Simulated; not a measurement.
# SmCuMn3, r2SCAN +U: a self-consistent calculation at fixed positions

Program: an electronic-structure code (development build), plane waves with its own PAW datasets. The cell is a known structure type with other elements put in, then strained and with its atoms displaced. It was generated, and needn't be a real material.

## Input

Lengths are in Å, energies in eV and positions fractional. Keys for the starting density, mixing and convergence are left out.

```yaml
crystal:
  lattice:
    - [0.015207, 3.87818, -0.004386]
    - [3.969518, 0.015207, 0.013472]
    - [1.975203, 1.95228, -5.182147]
  atoms:
    - { symbol: Sm, position: [0.118407, 0.135813, 0.713689] }
    - { symbol: Cu, position: [0.485986, 0.520607, 0.949182] }
    - { symbol: Mn, position: [0.915243, 0.380534, 0.190513] }
    - { symbol: Mn, position: [0.399154, 0.901703, 0.214628] }
    - { symbol: Mn, position: [0.73111, 0.743686, 0.515332] }
kpoints:
  mp_grid: { grid: [5, 5, 4], shift: [0.0, 0.5, 0.5] }
magnetization:
  spin_polarized: false
scf:
  occupations: { method: methfessel_paxton, width: 0.0732 }
hamiltonian:
  pseudopotentials: { kind: paw }
  xc: r2scan
  hubbard:
    projectors: all-electron-ortho-atomic
    sites:
      - { species: Cu, l: d, u_eff: 2.35 }
      - { species: Sm, l: f, u_eff: 3.42 }
basis:
  ecutwfc: 500
```

## Result

- Free energy: -26590.0606 eV per cell, -5318.0121 eV per atom (its zero depends on the PAW datasets)
- Energy extrapolated to zero smearing: -26590.0597 eV per cell
- Valence electrons: 80
- k-points at the start of the run: 50
- Spin: not polarised

Electrons near each atom are the smooth valence density's integral over a sphere (radii in Å: Sm 1.40, Cu 1.40, Mn 1.40). The spheres may overlap, only waves up to 11 Å⁻¹ are summed, and the values aren't ionic charges.

| Atom | Electrons |
|---|---|
| Sm 1 | 13.82 |
| Cu 2 | 19.24 |
| Mn 3 | 14.64 |
| Mn 4 | 14.55 |
| Mn 5 | 14.65 |

Eigenvalues of the Hubbard occupation matrices (for one spin):

- Sm 1 4f: 0.01 0.01 0.01 0.01 0.92 0.93 0.95
- Cu 2 3d: 0.95 0.95 0.96 0.97 0.98

Long-wave Fourier components of the smooth valence density, as its integral over the cell times exp(-iG·r), in electrons:

| h k l | d, Å | Re | Im |
|---|---|---|---|
| 0 0 1 | 5.187 | 8.12 | -6.03 |
| 0 1 0 | 3.716 | -8.31 | 4.65 |
| 0 1 1 | 3.699 | -12.0 | -8.98 |
| 1 0 1 | 3.635 | -8.71 | -8.42 |
| 1 0 0 | 3.630 | -8.81 | 2.16 |
| 1 1 1 | 2.785 | 11.6 | 6.21 |
| 1 -1 0 | 2.763 | 12.0 | 6.68 |
| 0 1 -1 | 2.616 | -17.8 | -7.07 |
| 0 1 2 | 2.599 | -21.3 | 6.76 |
| 0 0 2 | 2.593 | -1.98 | -7.27 |
| 1 0 2 | 2.584 | -14.8 | 1.76 |
| 1 0 -1 | 2.578 | -15.0 | -9.54 |
| 1 1 0 | 2.457 | -1.34 | -26.1 |
| 1 1 2 | 2.450 | -6.12 | 30.9 |

This state isn't known to be the ground state.
